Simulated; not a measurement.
# Dy2Pt2As4, PBE: a self-consistent calculation at fixed positions

Program: an electronic-structure code (development build), plane waves with its own PAW datasets. The cell is a known structure type with other elements put in, then strained and with its atoms displaced. It was generated, and needn't be a real material.

## Input

Lengths are in Å, energies in eV and positions fractional. Keys for the starting density, mixing and convergence are left out.

```yaml
crystal:
  lattice:
    - [3.908977, -0.000752, 0.028571]
    - [-0.000752, 4.0283, 0.02434]
    - [0.072418, 0.061694, 9.689571]
  atoms:
    - { symbol: Dy, position: [0.263627, 0.257937, 0.248729] }
    - { symbol: Dy, position: [0.716975, 0.73774, 0.764324] }
    - { symbol: Pt, position: [0.744741, 0.251276, 0.499613] }
    - { symbol: Pt, position: [0.233188, 0.748772, 0.506685] }
    - { symbol: As, position: [0.739937, 0.251346, 0.99484] }
    - { symbol: As, position: [0.255122, 0.756313, 0.007561] }
    - { symbol: As, position: [0.741497, 0.694481, 0.326757] }
    - { symbol: As, position: [0.217604, 0.254022, 0.653905] }
kpoints:
  mp_grid: { grid: [5, 5, 2], shift: [0.5, 0.5, 0.5] }
magnetization:
  spin_polarized: false
scf:
  occupations: { method: fermi_dirac }
  lower_state_search: "off"
hamiltonian:
  pseudopotentials: { kind: paw }
  xc: pbe
basis:
  ecutwfc: 420
```

## Result

- Free energy: -65680.2028 eV per cell, -8210.0253 eV per atom (its zero depends on the PAW datasets)
- Energy extrapolated to zero smearing: -65679.4749 eV per cell
- Valence electrons: 136
- k-points at the start of the run: 25
- Spin: not polarised

Electrons near each atom are the smooth valence density's integral over a sphere (radii in Å: Dy 1.40, Pt 1.40, As 1.40). The spheres may overlap, only waves up to 11 Å⁻¹ are summed, and the values aren't ionic charges.

| Atom | Electrons |
|---|---|
| Dy 1 | 18.02 |
| Dy 2 | 17.95 |
| Pt 3 | 17.28 |
| Pt 4 | 17.23 |
| As 5 | 13.96 |
| As 6 | 13.96 |
| As 7 | 14.36 |
| As 8 | 14.54 |

Long-wave Fourier components of the smooth valence density, as its integral over the cell times exp(-iG·r), in electrons:

| h k l | d, Å | Re | Im |
|---|---|---|---|
| 0 0 1 | 9.688 | -18.4 | -0.53 |
| 0 0 2 | 4.844 | 10.3 | -0.29 |
| 0 1 0 | 4.028 | -6.13 | -0.72 |
| 1 0 0 | 3.909 | -2.78 | 0.03 |
| 0 1 1 | 3.736 | -7.32 | 5.48 |
| 0 1 -1 | 3.703 | 12.1 | -0.15 |
| 1 0 1 | 3.643 | -12.8 | 2.84 |
| 1 0 -1 | 3.606 | 6.22 | 1.34 |
| 0 0 3 | 3.229 | 14.6 | 5.26 |
| 0 1 2 | 3.116 | -13.4 | -4.53 |
| 0 1 -2 | 3.078 | 21.1 | 1.17 |
| 1 0 2 | 3.064 | -19.5 | -4.64 |
| 1 0 -2 | 3.020 | 25.5 | 1.23 |
| 1 -1 0 | 2.806 | 3.01 | -1.65 |

This state isn't known to be the ground state.
